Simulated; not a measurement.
# CrH2, r2SCAN: a self-consistent calculation at fixed positions

Program: an electronic-structure code (development build), plane waves with its own PAW datasets. The system is an isolated atom, molecule or cluster in a periodic box.

## Input

Lengths are in Å, energies in eV and positions fractional. Keys for the starting density, mixing and convergence are left out.

```yaml
crystal:
  lattice:
    - [10.845044, 0.0, 0.0]
    - [0.0, 10.845044, 0.0]
    - [0.0, 0.0, 10.845044]
  atoms:
    - { symbol: Cr, position: [0.5, 0.5, 0.5], spin: 3 }
    - { symbol: H, position: [0.624381788, 0.5, 0.586287443] }
    - { symbol: H, position: [0.375618212, 0.5, 0.586287443] }
kpoints:
  mp_grid: { grid: [1, 1, 1], shift: [0.0, 0.0, 0.0] }
magnetization:
  spin_polarized: true
scf:
  occupations: { method: fermi_dirac }
hamiltonian:
  pseudopotentials: { kind: paw }
  xc: r2scan
basis:
  ecutwfc: 500
```

## Result

- Free energy: -3410.9348 eV per cell, -1136.9783 eV per atom (its zero depends on the PAW datasets)
- Energy extrapolated to zero smearing: -3410.9348 eV per cell
- Valence electrons: 16
- k-points at the start of the run: 1
- Spin: collinear
- Total spin moment of the cell: about 4.0 μB

Electrons near each atom are the smooth valence density's integral over a sphere (radii in Å: Cr 1.40, H 0.66). The spheres may overlap, only waves up to 11 Å⁻¹ are summed, and the values aren't ionic charges. The spin moments are the program's own, from other spheres that don't overlap.

| Atom | Electrons | Spin moment, μB |
|---|---|---|
| Cr 1 | 13.04 | 2.60 |
| H 2 | 0.67 | -0.09 |
| H 3 | 0.67 | -0.09 |

Long-wave Fourier components of the smooth valence density, as its integral over the cell times exp(-iG·r), in electrons:

| h k l | d, Å | Re | Im |
|---|---|---|---|
| 0 0 1 | 10.845 | -15.1 | 1.33 |
| 0 1 0 | 10.845 | -15.4 | 0.00 |
| 1 0 0 | 10.845 | -14.7 | 0.00 |
| 0 1 1 | 7.669 | 14.6 | -1.27 |
| 0 1 -1 | 7.669 | 14.6 | 1.27 |
| 1 0 1 | 7.669 | 14.0 | -0.92 |
| 1 0 -1 | 7.669 | 14.0 | 0.92 |
| 1 1 0 | 7.669 | 14.3 | 0.00 |
| 1 -1 0 | 7.669 | 14.3 | 0.00 |
| 1 1 1 | 6.261 | -13.6 | 0.89 |
| 1 1 -1 | 6.261 | -13.6 | -0.89 |
| 1 -1 1 | 6.261 | -13.6 | 0.89 |
| 1 -1 -1 | 6.261 | -13.6 | -0.89 |
| 0 0 2 | 5.423 | 12.9 | -2.03 |

This state isn't known to be the ground state.
